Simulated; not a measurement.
# Ge4F8, LDA: a self-consistent calculation at fixed positions

Program: an electronic-structure code (development build), plane waves with its own PAW datasets. The cell matches entry 1528938 of the Crystallography Open Database, at 1.010 times its volume per atom.

## Input

Lengths are in Å, energies in eV and positions fractional. Keys for the starting density, mixing and convergence are left out.

```yaml
crystal:
  lattice:
    - [4.69705609, 0.0, 0.0]
    - [0.0, 5.17458679, 0.0]
    - [0.0, 0.0, 8.33872923]
  atoms:
    - { symbol: Ge, position: [0.234, 0.0083, 0.1311] }
    - { symbol: Ge, position: [0.266, 0.9917, 0.6311] }
    - { symbol: Ge, position: [0.734, 0.4917, 0.8689] }
    - { symbol: Ge, position: [0.766, 0.5083, 0.3689] }
    - { symbol: F, position: [0.971, 0.083, 0.982] }
    - { symbol: F, position: [0.529, 0.917, 0.482] }
    - { symbol: F, position: [0.471, 0.417, 0.018] }
    - { symbol: F, position: [0.029, 0.583, 0.518] }
    - { symbol: F, position: [0.067, 0.246, 0.279] }
    - { symbol: F, position: [0.433, 0.754, 0.779] }
    - { symbol: F, position: [0.567, 0.254, 0.721] }
    - { symbol: F, position: [0.933, 0.746, 0.221] }
kpoints:
  mp_grid: { grid: [4, 4, 2], shift: [0.0, 0.0, 0.0] }
magnetization:
  spin_polarized: true
scf:
  occupations: { method: methfessel_paxton, width: 0.2442 }
hamiltonian:
  pseudopotentials: { kind: paw }
  xc: lda
basis:
  ecutwfc: 420
```

## Result

- Free energy: -23214.8641 eV per cell, -1934.5720 eV per atom (its zero depends on the PAW datasets)
- Energy extrapolated to zero smearing: -23214.8641 eV per cell
- Valence electrons: 112
- k-points at the start of the run: 18
- Spin: collinear, with every site's spin moment under 0.01 μB

Electrons near each atom are the smooth valence density's integral over a sphere (radii in Å: Ge 1.40, F 0.96). The spheres may overlap, only waves up to 11 Å⁻¹ are summed, and the values aren't ionic charges.

| Atom | Electrons |
|---|---|
| Ge 1 | 13.16 |
| Ge 2 | 13.16 |
| Ge 3 | 13.16 |
| Ge 4 | 13.16 |
| F 5 | 6.70 |
| F 6 | 6.70 |
| F 7 | 6.70 |
| F 8 | 6.70 |
| F 9 | 6.70 |
| F 10 | 6.70 |
| F 11 | 6.70 |
| F 12 | 6.70 |

Long-wave Fourier components of the smooth valence density, as its integral over the cell times exp(-iG·r), in electrons:

| h k l | d, Å | Re | Im |
|---|---|---|---|
| 0 1 1 | 4.397 | 0.00 | -9.37 |
| 0 1 -1 | 4.397 | 0.00 | -9.37 |
| 0 0 2 | 4.169 | -2.37 | 0.00 |
| 1 0 1 | 4.093 | 0.00 | -22.2 |
| 1 0 -1 | 4.093 | 0.00 | 22.2 |
| 1 1 0 | 3.478 | 0.00 | -37.2 |
| 1 -1 0 | 3.478 | 0.00 | -37.2 |
| 0 1 2 | 3.247 | 0.00 | -35.0 |
| 0 1 -2 | 3.247 | 0.00 | 35.0 |
| 1 1 1 | 3.210 | 21.4 | 10.6 |
| 1 1 -1 | 3.210 | 21.4 | -10.6 |
| 1 -1 1 | 3.210 | 21.4 | -10.6 |
| 1 -1 -1 | 3.210 | 21.4 | 10.6 |
| 1 0 2 | 3.118 | -36.2 | 0.00 |

This state isn't known to be the ground state.
